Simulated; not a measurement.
# Sr2MnO4, PBE +U: a self-consistent calculation at fixed positions

Program: an electronic-structure code (development build), plane waves with its own PAW datasets. The cell is strained, with displaced atoms. It was generated, and needn't be a real material.

## Input

Lengths are in Å, energies in eV and positions fractional. Keys for the starting density, mixing and convergence are left out.

```yaml
crystal:
  lattice:
    - [-0.011565, 3.706404, 1.7e-05]
    - [3.714299, -0.011565, -0.033408]
    - [1.906486, 1.847391, -6.136136]
  atoms:
    - { symbol: Sr, position: [0.355978, 0.346267, 0.271623] }
    - { symbol: Sr, position: [0.638181, 0.67405, 0.692881] }
    - { symbol: Mn, position: [0.005126, 0.984613, 0.993772] }
    - { symbol: O, position: [0.462572, 0.994486, 0.014743] }
    - { symbol: O, position: [0.984609, 0.490143, 0.000754] }
    - { symbol: O, position: [0.151805, 0.150246, 0.679153] }
    - { symbol: O, position: [0.820817, 0.857514, 0.328693] }
kpoints:
  mp_grid: { grid: [5, 5, 3], shift: [0.0, 0.0, 0.0] }
magnetization:
  spin_polarized: true
scf:
  occupations: { method: fermi_dirac }
hamiltonian:
  pseudopotentials: { kind: paw }
  xc: pbe
  hubbard:
    projectors: all-electron-ortho-atomic
    sites: [{ species: Mn, l: d, u: 7.09, j: 0.57 }]
basis:
  ecutwfc: 420
```

## Result

- Free energy: -13259.2287 eV per cell, -1894.1755 eV per atom (its zero depends on the PAW datasets)
- Energy extrapolated to zero smearing: -13259.2214 eV per cell
- Valence electrons: 59
- k-points at the start of the run: 38
- Spin: collinear
- Total spin moment of the cell: about 3.0 μB

Electrons near each atom are the smooth valence density's integral over a sphere (radii in Å: Sr 1.40, Mn 1.40, O 0.95). The spheres may overlap, only waves up to 11 Å⁻¹ are summed, and the values aren't ionic charges. The spin moments are the program's own, from other spheres that don't overlap.

| Atom | Electrons | Spin moment, μB |
|---|---|---|
| Sr 1 | 8.28 | 0.00 |
| Sr 2 | 8.25 | 0.00 |
| Mn 3 | 16.03 | 2.61 |
| O 4 | 5.85 | -0.02 |
| O 5 | 5.83 | -0.02 |
| O 6 | 5.68 | -0.07 |
| O 7 | 5.68 | -0.09 |

Eigenvalues of the Hubbard occupation matrices (spin up; spin down):

- Mn 3 3d: 0.49 0.59 0.99 1.00 1.00; 0.10 0.11 0.12 0.30 0.30

Long-wave Fourier components of the smooth valence density, as its integral over the cell times exp(-iG·r), in electrons:

| h k l | d, Å | Re | Im |
|---|---|---|---|
| 0 0 1 | 6.119 | 15.6 | -0.37 |
| 0 1 1 | 3.572 | 7.37 | 0.34 |
| 1 0 1 | 3.547 | 9.83 | -0.72 |
| 1 0 0 | 3.547 | 9.11 | -0.74 |
| 0 1 0 | 3.536 | 11.3 | 1.17 |
| 0 0 2 | 3.059 | 5.54 | -1.65 |
| 0 1 2 | 2.771 | 8.04 | 2.62 |
| 1 0 2 | 2.743 | 8.53 | 2.13 |
| 1 0 -1 | 2.743 | 8.81 | -3.30 |
| 0 1 -1 | 2.722 | 8.91 | -0.58 |
| 1 -1 0 | 2.632 | 17.0 | -0.66 |
| 1 1 1 | 2.615 | 17.1 | 0.41 |
| 1 -1 -1 | 2.429 | -3.83 | -3.32 |
| 1 1 2 | 2.416 | -3.96 | 0.12 |

This state isn't known to be the ground state.
